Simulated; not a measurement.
# Ni3Tb3, PBEsol: a self-consistent calculation at fixed positions

Program: an electronic-structure code (development build), plane waves with its own PAW datasets. The cell is a known structure type with other elements put in, at an estimated volume. It was generated, and needn't be a real material.

## Input

Lengths are in Å, energies in eV and positions fractional. Keys for the starting density, mixing and convergence are left out.

```yaml
crystal:
  lattice:
    - [5.36041, 0.0, 0.0]
    - [-2.680205, 4.642255, 0.0]
    - [0.0, 0.0, 4.534642]
  atoms:
    - { symbol: Ni, position: [0.5, 0.0, 0.0] }
    - { symbol: Ni, position: [0.5, 0.5, 0.0] }
    - { symbol: Ni, position: [0.0, 0.5, 0.0] }
    - { symbol: Tb, position: [0.3333, 0.6667, 0.5] }
    - { symbol: Tb, position: [0.6666, 0.3333, 0.5] }
    - { symbol: Tb, position: [0.0, 0.0, 0.0] }
kpoints:
  mp_grid: { grid: [4, 4, 4], shift: [0.0, 0.0, 0.5] }
magnetization:
  spin_polarized: false
scf:
  occupations: { method: fermi_dirac, width: 0.1343 }
  lower_state_search: "off"
hamiltonian:
  pseudopotentials: { kind: paw }
  xc: pbesol
basis:
  ecutwfc: 420
```

## Result

- Free energy: -46913.9020 eV per cell, -7818.9837 eV per atom (its zero depends on the PAW datasets)
- Energy extrapolated to zero smearing: -46912.2233 eV per cell
- Valence electrons: 111
- k-points at the start of the run: 14
- Spin: not polarised

Electrons near each atom are the smooth valence density's integral over a sphere (radii in Å: Ni 1.38, Tb 1.40). The spheres may overlap, only waves up to 11 Å⁻¹ are summed, and the values aren't ionic charges.

| Atom | Electrons |
|---|---|
| Ni 1 | 17.83 |
| Ni 2 | 17.83 |
| Ni 3 | 17.83 |
| Tb 4 | 17.14 |
| Tb 5 | 17.14 |
| Tb 6 | 17.09 |

Long-wave Fourier components of the smooth valence density, as its integral over the cell times exp(-iG·r), in electrons:

| h k l | d, Å | Re | Im |
|---|---|---|---|
| 0 1 0 | 4.642 | -15.9 | 0.00 |
| 1 0 0 | 4.642 | -15.9 | 0.00 |
| 1 -1 0 | 4.642 | -15.9 | 0.00 |
| 0 0 1 | 4.535 | 32.6 | 0.00 |
| 0 1 1 | 3.244 | 10.5 | 0.00 |
| 0 1 -1 | 3.244 | 10.5 | 0.00 |
| 1 0 1 | 3.244 | 10.5 | 0.00 |
| 1 0 -1 | 3.244 | 10.5 | 0.00 |
| 1 -1 1 | 3.244 | 10.5 | 0.00 |
| 1 -1 -1 | 3.244 | 10.5 | 0.00 |
| 1 1 0 | 2.680 | 19.0 | 0.01 |
| 1 -2 0 | 2.680 | 19.0 | 0.01 |
| 2 -1 0 | 2.680 | 19.0 | 0.01 |
| 0 2 0 | 2.321 | 35.0 | 0.00 |

This state isn't known to be the ground state.
